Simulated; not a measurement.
# O6B2Pr2, a composed functional: a self-consistent calculation at fixed positions

Program: an electronic-structure code (development build), plane waves with its own PAW datasets. The cell is a known structure type with other elements put in, at an estimated volume. It was generated, and needn't be a real material.

## Input

Lengths are in Å, energies in eV and positions fractional. Keys for the starting density, mixing and convergence are left out.

```yaml
crystal:
  lattice:
    - [5.067955, 0.0, 0.0]
    - [-2.533977, 4.388979, 0.0]
    - [-2.533977, 1.462993, 5.430151]
  atoms:
    - { symbol: O, position: [0.96038, 0.75, 0.75] }
    - { symbol: O, position: [0.25, 0.46038, 0.75] }
    - { symbol: O, position: [0.53962, 0.03962, 0.75] }
    - { symbol: O, position: [0.03962, 0.25, 0.25] }
    - { symbol: O, position: [0.75, 0.53962, 0.25] }
    - { symbol: O, position: [0.46038, 0.96038, 0.25] }
    - { symbol: B, position: [0.25, 0.75, 0.75] }
    - { symbol: B, position: [0.75, 0.25, 0.25] }
    - { symbol: Pr, position: [0.0, 0.0, 0.0] }
    - { symbol: Pr, position: [0.5, 0.5, 0.5] }
kpoints:
  mp_grid: { grid: [4, 4, 4], shift: [0.0, 0.0, 0.5] }
magnetization:
  spin_polarized: false
scf:
  occupations: { method: cold, width: 0.0185 }
  lower_state_search: "off"
hamiltonian:
  pseudopotentials: { kind: paw }
  xc:
    exchange: { pbe: { weight: 1.0, kappa: 0.603, mu: 0.1288 } }
    correlation: lda
basis:
  ecutwfc: 420
```

## Result

- Free energy: -17530.6960 eV per cell, -1753.0696 eV per atom (its zero depends on the PAW datasets)
- Energy extrapolated to zero smearing: -17530.6959 eV per cell
- Valence electrons: 68
- k-points at the start of the run: 10
- Spin: not polarised

Electrons near each atom are the smooth valence density's integral over a sphere (radii in Å: O 0.95, B 1.15, Pr 1.40). The spheres may overlap, only waves up to 11 Å⁻¹ are summed, and the values aren't ionic charges.

| Atom | Electrons |
|---|---|
| O 1 | 5.86 |
| O 2 | 5.86 |
| O 3 | 5.86 |
| O 4 | 5.86 |
| O 5 | 5.86 |
| O 6 | 5.86 |
| B 7 | 4.30 |
| B 8 | 4.30 |
| Pr 9 | 10.70 |
| Pr 10 | 10.70 |

Long-wave Fourier components of the smooth valence density, as the integral over the cell of the density times exp(-iG·r), in electrons:

| h k l | d, Å | Re | Im |
|---|---|---|---|
| 0 1 1 | 3.864 | 6.75 | 0.00 |
| 1 -1 0 | 3.864 | 6.75 | 0.00 |
| 1 0 -1 | 3.864 | 6.75 | 0.00 |
| 1 -1 -2 | 2.985 | 18.2 | 0.00 |
| 0 1 -1 | 2.985 | 18.2 | 0.00 |
| 1 0 1 | 2.985 | 18.2 | 0.00 |
| 0 0 2 | 2.715 | -17.6 | 0.00 |
| 1 1 0 | 2.534 | -0.66 | 0.00 |
| 1 -2 -1 | 2.534 | -0.66 | 0.00 |
| 2 -1 -1 | 2.534 | -0.66 | 0.00 |
| 1 1 -1 | 2.296 | 17.6 | 0.00 |
| 1 -2 -2 | 2.296 | 17.6 | 0.00 |
| 2 -1 0 | 2.296 | 17.6 | 0.00 |
| 2 -1 -2 | 2.296 | -17.6 | 0.00 |

This state isn't known to be the ground state. Spin polarisation was switched off, and a magnetic state may lie much lower.
